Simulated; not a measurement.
# Rb2O6C6, r2SCAN: a self-consistent calculation at fixed positions

Program: an electronic-structure code (development build), plane waves with its own PAW datasets. The cell is strained, with displaced atoms. It was generated, and needn't be a real material.

## Input

Lengths are in Å, energies in eV and positions fractional. Keys for the starting density, mixing and convergence are left out.

```yaml
crystal:
  lattice:
    - [6.466427, 4.542454, 0.016643]
    - [6.129046, -4.036746, -0.024924]
    - [0.458922, -0.00025, -3.829439]
  atoms:
    - { symbol: Rb, position: [0.653004, 0.659026, 0.935504] }
    - { symbol: Rb, position: [0.344189, 0.343822, 0.071437] }
    - { symbol: O, position: [0.320085, 0.688918, 0.51334] }
    - { symbol: O, position: [0.669219, 0.334138, 0.51687] }
    - { symbol: O, position: [0.319761, 0.002239, 0.727236] }
    - { symbol: O, position: [0.989159, 0.677303, 0.258612] }
    - { symbol: O, position: [0.67855, 0.977663, 0.292013] }
    - { symbol: O, position: [0.016184, 0.320909, 0.7749] }
    - { symbol: C, position: [0.190184, 0.817128, 0.475015] }
    - { symbol: C, position: [0.824985, 0.174008, 0.48244] }
    - { symbol: C, position: [0.160663, 0.021522, 0.632197] }
    - { symbol: C, position: [0.009961, 0.812134, 0.363264] }
    - { symbol: C, position: [0.806634, 0.006865, 0.369547] }
    - { symbol: C, position: [0.992455, 0.183122, 0.605595] }
kpoints:
  mp_grid: { grid: [3, 3, 5], shift: [0.5, 0.5, 0.0] }
magnetization:
  spin_polarized: false
scf:
  occupations: { method: fermi_dirac, width: 0.0512 }
  lower_state_search: "off"
hamiltonian:
  pseudopotentials: { kind: paw }
  xc: r2scan
basis:
  ecutwfc: 500
```

## Result

- Free energy: -11473.0160 eV per cell, -819.5011 eV per atom (its zero depends on the PAW datasets)
- Energy extrapolated to zero smearing: -11473.0160 eV per cell
- Valence electrons: 78
- k-points at the start of the run: 23
- Spin: not polarised

Electrons near each atom are the smooth valence density's integral over a sphere (radii in Å: Rb 1.40, O 0.95, C 1.06). The spheres may overlap, only waves up to 11 Å⁻¹ are summed, and the values aren't ionic charges.

| Atom | Electrons |
|---|---|
| Rb 1 | 7.45 |
| Rb 2 | 7.45 |
| O 3 | 6.17 |
| O 4 | 5.79 |
| O 5 | 5.86 |
| O 6 | 6.04 |
| O 7 | 6.05 |
| O 8 | 5.81 |
| C 9 | 5.53 |
| C 10 | 4.85 |
| C 11 | 4.87 |
| C 12 | 5.15 |
| C 13 | 5.31 |
| C 14 | 4.89 |

Long-wave Fourier components of the smooth valence density, as its integral over the cell times exp(-iG·r), in electrons:

| h k l | d, Å | Re | Im |
|---|---|---|---|
| 1 0 0 | 7.336 | 5.83 | -0.26 |
| 0 1 0 | 6.808 | 5.91 | 0.44 |
| 1 1 0 | 6.238 | 6.94 | -0.98 |
| 1 -1 0 | 4.279 | -0.86 | 0.57 |
| 2 1 0 | 3.864 | -4.39 | -0.63 |
| 0 0 1 | 3.829 | -14.8 | -0.22 |
| 2 0 0 | 3.668 | -7.10 | -1.25 |
| 1 2 0 | 3.628 | -3.95 | -0.58 |
| 1 0 1 | 3.485 | 2.34 | -1.24 |
| 1 1 1 | 3.453 | 6.31 | -0.03 |
| 0 1 1 | 3.447 | -0.40 | -1.16 |
| 0 2 0 | 3.404 | -7.55 | 0.99 |
| 1 0 -1 | 3.311 | -14.9 | 0.22 |
| 0 1 -1 | 3.238 | -18.5 | -0.33 |

This state isn't known to be the ground state.
